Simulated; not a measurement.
# ZnNi4La, a composed functional: a self-consistent calculation at fixed positions

Program: an electronic-structure code (development build), plane waves with its own PAW datasets. The cell is a known structure type with other elements put in, at an estimated volume. It was generated, and needn't be a real material.

## Input

Lengths are in Å, energies in eV and positions fractional. Keys for the starting density, mixing and convergence are left out.

```yaml
crystal:
  lattice:
    - [0.0, 3.570026, 3.570026]
    - [3.570026, 0.0, 3.570026]
    - [3.570026, 3.570026, 0.0]
  atoms:
    - { symbol: Zn, position: [0.25, 0.25, 0.25] }
    - { symbol: Ni, position: [0.625, 0.625, 0.625] }
    - { symbol: Ni, position: [0.125, 0.625, 0.625] }
    - { symbol: Ni, position: [0.625, 0.625, 0.125] }
    - { symbol: Ni, position: [0.625, 0.125, 0.625] }
    - { symbol: La, position: [0.0, 0.0, 0.0] }
kpoints:
  mp_grid: { grid: [3, 3, 3], shift: [0, 0, 0] }
magnetization:
  spin_polarized: false
scf:
  occupations: { method: gaussian, width: 0.0136 }
hamiltonian:
  pseudopotentials: { kind: paw }
  xc: { exchange: pbe, correlation: pbe, exx: { coeff: 0.253 } }
basis:
  ecutwfc: 420
```

## Result

The hybrid ran on the mesh above. Its free energy and density were then corrected to a 5×5×5 mesh, by adding the change that a PBE run showed between the two meshes.

- Free energy: -32924.7732 eV per cell, -5487.4622 eV per atom (its zero depends on the PAW datasets)
- Valence electrons: 95
- k-points at the start of the run: 4
- Spin: not polarised

Electrons near each atom are the smooth valence density's integral over a sphere (radii in Å: Zn 1.40, Ni 1.38, La 1.40). The spheres may overlap, only waves up to 11 Å⁻¹ are summed, and the values aren't ionic charges.

| Atom | Electrons |
|---|---|
| Zn 1 | 11.12 |
| Ni 2 | 17.76 |
| Ni 3 | 17.76 |
| Ni 4 | 17.76 |
| Ni 5 | 17.76 |
| La 6 | 8.32 |

Long-wave Fourier components of the smooth valence density, as the integral over the cell of the density times exp(-iG·r), in electrons:

| h k l | d, Å | Re | Im |
|---|---|---|---|
| 0 0 1 | 4.122 | -15.7 | 12.1 |
| 0 1 0 | 4.122 | -15.7 | 12.1 |
| 1 0 0 | 4.122 | -15.7 | 12.1 |
| 1 1 1 | 4.122 | -15.7 | -12.1 |
| 0 1 1 | 3.570 | -4.03 | 0.00 |
| 1 0 1 | 3.570 | -4.03 | 0.00 |
| 1 1 0 | 3.570 | -4.03 | 0.00 |
| 0 1 -1 | 2.524 | 10.4 | 0.00 |
| 1 0 -1 | 2.524 | 10.4 | 0.00 |
| 1 1 2 | 2.524 | 10.4 | 0.00 |
| 1 2 1 | 2.524 | 10.4 | 0.00 |
| 1 -1 0 | 2.524 | 10.4 | 0.00 |
| 2 1 1 | 2.524 | 10.4 | 0.00 |
| 0 1 2 | 2.153 | 17.6 | 22.6 |

This state isn't known to be the ground state. Spin polarisation was switched off, and a magnetic state may lie much lower.
